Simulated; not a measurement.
# NaO3Fe2, r2SCAN: a self-consistent calculation at fixed positions

Program: an electronic-structure code (development build), plane waves with its own PAW datasets. The cell is strained, with displaced atoms. It was generated, and needn't be a real material.

## Input

Lengths are in Å, energies in eV and positions fractional. Keys for the starting density, mixing and convergence are left out.

```yaml
crystal:
  lattice:
    - [3.07901, -0.011432, -0.010708]
    - [-1.549405, 2.715589, -0.003997]
    - [-0.027334, -0.027563, 7.756441]
  atoms:
    - { symbol: Na, position: [0.060886, 0.048474, 0.487817] }
    - { symbol: O, position: [0.431686, 0.735964, 0.651494] }
    - { symbol: O, position: [0.63725, 0.332974, 0.324895] }
    - { symbol: O, position: [0.902564, 0.904463, 0.997855] }
    - { symbol: Fe, position: [0.30926, 0.626144, 0.152998] }
    - { symbol: Fe, position: [0.711576, 0.408853, 0.831429] }
kpoints:
  mp_grid: { grid: [7, 7, 3], shift: [0.5, 0.0, 0.0] }
magnetization:
  spin_polarized: false
scf:
  occupations: { method: fermi_dirac }
  lower_state_search: "off"
hamiltonian:
  pseudopotentials: { kind: paw }
  xc: r2scan
basis:
  ecutwfc: 500
```

## Result

- Free energy: -12161.9018 eV per cell, -2026.9836 eV per atom (its zero depends on the PAW datasets)
- Energy extrapolated to zero smearing: -12161.7833 eV per cell
- Valence electrons: 59
- k-points at the start of the run: 74
- Spin: not polarised

Electrons near each atom are the smooth valence density's integral over a sphere (radii in Å: Na 1.40, O 0.95, Fe 1.40). The spheres may overlap, only waves up to 11 Å⁻¹ are summed, and the values aren't ionic charges.

| Atom | Electrons |
|---|---|
| Na 1 | 8.94 |
| O 2 | 5.55 |
| O 3 | 5.58 |
| O 4 | 5.69 |
| Fe 5 | 15.43 |
| Fe 6 | 15.50 |

Long-wave Fourier components of the smooth valence density, as its integral over the cell times exp(-iG·r), in electrons:

| h k l | d, Å | Re | Im |
|---|---|---|---|
| 0 0 1 | 7.756 | 7.19 | -0.24 |
| 0 0 2 | 3.878 | -3.44 | -0.54 |
| 0 1 0 | 2.710 | -9.41 | 2.84 |
| 1 -1 0 | 2.686 | -0.07 | -0.80 |
| 1 0 0 | 2.669 | -3.55 | 1.83 |
| 0 0 3 | 2.585 | -14.7 | -2.53 |
| 0 1 -1 | 2.564 | -14.4 | 5.48 |
| 0 1 1 | 2.553 | -5.56 | 4.33 |
| 1 -1 -1 | 2.540 | -14.7 | 0.47 |
| 1 -1 1 | 2.536 | 4.80 | 0.88 |
| 1 0 -1 | 2.531 | 10.0 | 3.67 |
| 1 0 1 | 2.516 | -15.3 | 3.50 |
| 0 1 -2 | 2.229 | -0.65 | 1.98 |
| 0 1 2 | 2.214 | 31.8 | 0.49 |

This state isn't known to be the ground state.
